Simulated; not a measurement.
# Cr4Sb4, PBE: a self-consistent calculation at fixed positions

Program: an electronic-structure code (development build), plane waves with its own PAW datasets. The cell is strained, with displaced atoms. It was generated, and needn't be a real material.

## Input

Lengths are in Å, energies in eV and positions fractional. Keys for the starting density, mixing and convergence are left out.

```yaml
crystal:
  lattice:
    - [6.218891, 3.606204, -0.005097]
    - [-2.050315, 3.566975, 0.008514]
    - [-0.009012, 0.007815, 5.474157]
  atoms:
    - { symbol: Cr, position: [0.021265, 0.949305, 0.980124] }
    - { symbol: Cr, position: [0.487241, 0.477082, 0.004049] }
    - { symbol: Cr, position: [0.994175, 0.982666, 0.542313] }
    - { symbol: Cr, position: [0.504504, 0.518729, 0.507748] }
    - { symbol: Sb, position: [0.159763, 0.451921, 0.228916] }
    - { symbol: Sb, position: [0.654353, 0.985168, 0.244199] }
    - { symbol: Sb, position: [0.357193, 0.041129, 0.767236] }
    - { symbol: Sb, position: [0.867424, 0.488912, 0.761635] }
kpoints:
  mp_grid: { grid: [3, 5, 4], shift: [0.5, 0.5, 0.0] }
magnetization:
  spin_polarized: false
scf:
  occupations: { method: fermi_dirac }
  lower_state_search: "off"
hamiltonian:
  pseudopotentials: { kind: paw }
  xc: pbe
basis:
  ecutwfc: 420
```

## Result

- Free energy: -39444.9449 eV per cell, -4930.6181 eV per atom (its zero depends on the PAW datasets)
- Energy extrapolated to zero smearing: -39444.7090 eV per cell
- Valence electrons: 116
- k-points at the start of the run: 31
- Spin: not polarised

Electrons near each atom are the smooth valence density's integral over a sphere (radii in Å: Cr 1.40, Sb 1.40). The spheres may overlap, only waves up to 11 Å⁻¹ are summed, and the values aren't ionic charges.

| Atom | Electrons |
|---|---|
| Cr 1 | 13.56 |
| Cr 2 | 13.51 |
| Cr 3 | 13.40 |
| Cr 4 | 13.28 |
| Sb 5 | 13.22 |
| Sb 6 | 13.17 |
| Sb 7 | 13.31 |
| Sb 8 | 13.31 |

Long-wave Fourier components of the smooth valence density, as the integral over the cell of the density times exp(-iG·r), in electrons:

| h k l | d, Å | Re | Im |
|---|---|---|---|
| 1 0 0 | 7.189 | 0.20 | -2.73 |
| 0 0 1 | 5.474 | 4.74 | 5.08 |
| 1 0 -1 | 4.358 | 0.26 | -9.54 |
| 1 0 1 | 4.352 | 0.95 | 0.71 |
| 0 1 0 | 4.114 | -0.32 | -1.43 |
| 2 0 0 | 3.594 | 30.1 | 0.46 |
| 1 1 0 | 3.577 | 12.4 | 4.62 |
| 1 -1 0 | 3.565 | 21.6 | -2.72 |
| 0 1 1 | 3.295 | -0.32 | 1.63 |
| 0 1 -1 | 3.282 | -1.08 | -4.05 |
| 2 0 -1 | 3.007 | 32.5 | -8.91 |
| 2 0 1 | 3.003 | -34.4 | 7.11 |
| 1 1 1 | 2.998 | 21.9 | 7.57 |
| 1 -1 -1 | 2.993 | -32.8 | -5.30 |

This state isn't known to be the ground state. Spin polarisation was switched off, and a magnetic state may lie much lower.
